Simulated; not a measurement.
# YbW2F4, PBE: a self-consistent calculation at fixed positions

Program: an electronic-structure code (development build), plane waves with its own PAW datasets. The cell is a known structure type with other elements put in, then strained and with its atoms displaced. It was generated, and needn't be a real material.

## Input

Lengths are in Å, energies in eV and positions fractional. Keys for the starting density, mixing and convergence are left out.

```yaml
crystal:
  lattice:
    - [3.800453, -0.044755, -0.014109]
    - [-1.938986, 3.236869, 0.002485]
    - [-1.947249, 1.081117, 9.364794]
  atoms:
    - { symbol: Yb, position: [0.015846, 0.013666, 0.998965] }
    - { symbol: W, position: [0.23404, 0.786196, 0.650382] }
    - { symbol: W, position: [0.768515, 0.203986, 0.35725] }
    - { symbol: F, position: [0.287151, 0.699835, 0.874293] }
    - { symbol: F, position: [0.70877, 0.313899, 0.123331] }
    - { symbol: F, position: [0.13003, 0.862858, 0.390269] }
    - { symbol: F, position: [0.870675, 0.130832, 0.61636] }
kpoints:
  mp_grid: { grid: [6, 6, 2], shift: [0.0, 0.0, 0.5] }
magnetization:
  spin_polarized: false
scf:
  occupations: { method: fermi_dirac }
  lower_state_search: "off"
hamiltonian:
  pseudopotentials: { kind: paw }
  xc: pbe
basis:
  ecutwfc: 420
```

## Result

- Free energy: -37790.3189 eV per cell, -5398.6170 eV per atom (its zero depends on the PAW datasets)
- Energy extrapolated to zero smearing: -37790.1840 eV per cell
- Valence electrons: 80
- k-points at the start of the run: 36
- Spin: not polarised

Electrons near each atom are the smooth valence density's integral over a sphere (radii in Å: Yb 1.40, W 1.40, F 0.96). The spheres may overlap, only waves up to 11 Å⁻¹ are summed, and the values aren't ionic charges.

| Atom | Electrons |
|---|---|
| Yb 1 | 22.04 |
| W 2 | 12.14 |
| W 3 | 12.08 |
| F 4 | 6.74 |
| F 5 | 6.72 |
| F 6 | 6.74 |
| F 7 | 6.74 |

Long-wave Fourier components of the smooth valence density, as its integral over the cell times exp(-iG·r), in electrons:

| h k l | d, Å | Re | Im |
|---|---|---|---|
| 0 0 1 | 9.359 | 6.40 | 0.81 |
| 0 0 2 | 4.679 | 16.2 | 0.44 |
| 1 -1 -1 | 3.285 | 27.5 | -0.54 |
| 1 -1 0 | 3.214 | -7.37 | -0.16 |
| 1 0 0 | 3.213 | 23.4 | -1.77 |
| 0 1 0 | 3.194 | 24.2 | -1.04 |
| 1 0 -1 | 3.160 | -6.14 | -2.07 |
| 0 1 1 | 3.131 | -7.30 | -1.09 |
| 0 0 3 | 3.120 | 28.9 | -1.22 |
| 1 -1 -2 | 2.996 | 20.6 | -0.34 |
| 1 0 1 | 2.931 | 21.6 | -1.49 |
| 0 1 -1 | 2.925 | 18.9 | -1.67 |
| 1 -1 1 | 2.842 | 11.2 | -1.24 |
| 1 0 -2 | 2.814 | 11.9 | -1.51 |

This state isn't known to be the ground state.
